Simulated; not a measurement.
# Ta2O6Hf2, PBE: a self-consistent calculation at fixed positions

Program: an electronic-structure code (development build), plane waves with its own PAW datasets. The cell is a known structure type with other elements put in, then strained and with its atoms displaced. It was generated, and needn't be a real material.

## Input

Lengths are in Å, energies in eV and positions fractional. Keys for the starting density, mixing and convergence are left out.

```yaml
crystal:
  lattice:
    - [2.586038, 4.513805, -0.045328]
    - [-2.56488, 4.50159, -0.027373]
    - [-0.024241, -3.045315, 4.883553]
  atoms:
    - { symbol: Ta, position: [0.320389, 0.336452, 0.011924] }
    - { symbol: Ta, position: [0.68237, 0.63479, 0.971117] }
    - { symbol: O, position: [0.535345, 0.93527, 0.778578] }
    - { symbol: O, position: [0.290987, 0.558703, 0.791742] }
    - { symbol: O, position: [0.955009, 0.307513, 0.772784] }
    - { symbol: O, position: [0.493388, 0.047661, 0.229836] }
    - { symbol: O, position: [0.712698, 0.46457, 0.229784] }
    - { symbol: O, position: [0.062441, 0.680312, 0.214187] }
    - { symbol: Hf, position: [0.12623, 0.175071, 0.436522] }
    - { symbol: Hf, position: [0.87251, 0.851736, 0.57286] }
kpoints:
  mp_grid: { grid: [4, 4, 4], shift: [0.0, 0.0, 0.0] }
magnetization:
  spin_polarized: false
scf:
  occupations: { method: tetrahedron }
  lower_state_search: "off"
hamiltonian:
  pseudopotentials: { kind: paw }
  xc: pbe
basis:
  ecutwfc: 420
```

## Result

- Free energy: -54714.6554 eV per cell, -5471.4655 eV per atom (its zero depends on the PAW datasets)
- Valence electrons: 114
- k-points at the start of the run: 36
- Spin: not polarised

Electrons near each atom are the smooth valence density's integral over a sphere (radii in Å: Ta 1.40, O 0.95, Hf 1.40). The spheres may overlap, only waves up to 11 Å⁻¹ are summed, and the values aren't ionic charges.

| Atom | Electrons |
|---|---|
| Ta 1 | 12.85 |
| Ta 2 | 12.73 |
| O 3 | 5.88 |
| O 4 | 5.92 |
| O 5 | 6.08 |
| O 6 | 5.85 |
| O 7 | 5.89 |
| O 8 | 5.98 |
| Hf 9 | 24.37 |
| Hf 10 | 24.35 |

Long-wave Fourier components of the smooth valence density, as its integral over the cell times exp(-iG·r), in electrons:

| h k l | d, Å | Re | Im |
|---|---|---|---|
| 0 0 1 | 4.859 | -15.0 | 2.07 |
| 1 1 -1 | 4.326 | 11.1 | -1.17 |
| 1 0 0 | 4.266 | 18.6 | 0.61 |
| 0 1 0 | 4.265 | 7.14 | -1.75 |
| 1 0 -1 | 3.842 | -23.9 | -1.16 |
| 0 1 -1 | 3.810 | -17.0 | 0.34 |
| 1 1 0 | 3.806 | -22.8 | 0.04 |
| 1 1 -2 | 2.857 | -35.0 | 1.08 |
| 0 1 1 | 2.820 | -34.5 | 3.04 |
| 1 0 1 | 2.808 | -33.6 | 0.17 |
| 2 1 -1 | 2.601 | 32.4 | -0.49 |
| 1 2 -1 | 2.590 | 32.1 | -2.62 |
| 1 -1 0 | 2.575 | 28.1 | 3.15 |
| 1 0 -2 | 2.460 | -3.46 | 0.52 |

This state isn't known to be the ground state.
